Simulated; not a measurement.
# Fe2, PBE: a self-consistent calculation at fixed positions

Program: an electronic-structure code (development build), plane waves with its own PAW datasets. The system is an isolated atom, molecule or cluster in a periodic box.

## Input

Lengths are in Å, energies in eV and positions fractional. Keys for the starting density, mixing and convergence are left out.

```yaml
crystal:
  lattice:
    - [9.406581, 0.0, 0.0]
    - [0.0, 7.990811, 0.0]
    - [0.0, 0.0, 9.626862]
  atoms:
    - { symbol: Fe, position: [0.692607, 0.606584, 0.96565] }
    - { symbol: Fe, position: [0.868648, 0.839404, 0.773271] }
kpoints:
  mp_grid: { grid: [1, 1, 1], shift: [0.0, 0.0, 0.0] }
magnetization:
  spin_polarized: false
scf:
  occupations: { method: fermi_dirac }
  lower_state_search: "off"
hamiltonian:
  pseudopotentials: { kind: paw }
  xc: pbe
basis:
  ecutwfc: 420
```

## Result

- Free energy: -8947.8617 eV per cell, -4473.9308 eV per atom (its zero depends on the PAW datasets)
- Energy extrapolated to zero smearing: -8947.3413 eV per cell
- Valence electrons: 32
- k-points at the start of the run: 1
- Spin: not polarised

Electrons near each atom are the smooth valence density's integral over a sphere (radii in Å: Fe 1.40). The spheres may overlap, only waves up to 11 Å⁻¹ are summed, and the values aren't ionic charges.

| Atom | Electrons |
|---|---|
| Fe 1 | 14.82 |
| Fe 2 | 14.82 |

Long-wave Fourier components of the smooth valence density, as its integral over the cell times exp(-iG·r), in electrons:

| h k l | d, Å | Re | Im |
|---|---|---|---|
| 0 0 1 | 9.627 | 17.3 | 18.5 |
| 1 0 0 | 9.407 | 5.00 | 25.7 |
| 0 1 0 | 7.991 | -3.81 | 22.2 |
| 1 0 1 | 6.728 | -17.2 | 23.8 |
| 1 0 -1 | 6.728 | 10.3 | 6.42 |
| 0 1 1 | 6.149 | -24.0 | 15.8 |
| 0 1 -1 | 6.149 | 4.28 | 5.63 |
| 1 1 0 | 6.090 | -8.47 | 0.19 |
| 1 -1 0 | 6.090 | 26.6 | -10.1 |
| 1 1 1 | 5.147 | -15.2 | -15.6 |
| 1 1 -1 | 5.147 | 5.56 | -6.24 |
| 1 -1 1 | 5.147 | 17.9 | 8.80 |
| 1 -1 -1 | 5.147 | 9.64 | -23.5 |
| 0 0 2 | 4.813 | -0.69 | 9.93 |

This state isn't known to be the ground state.
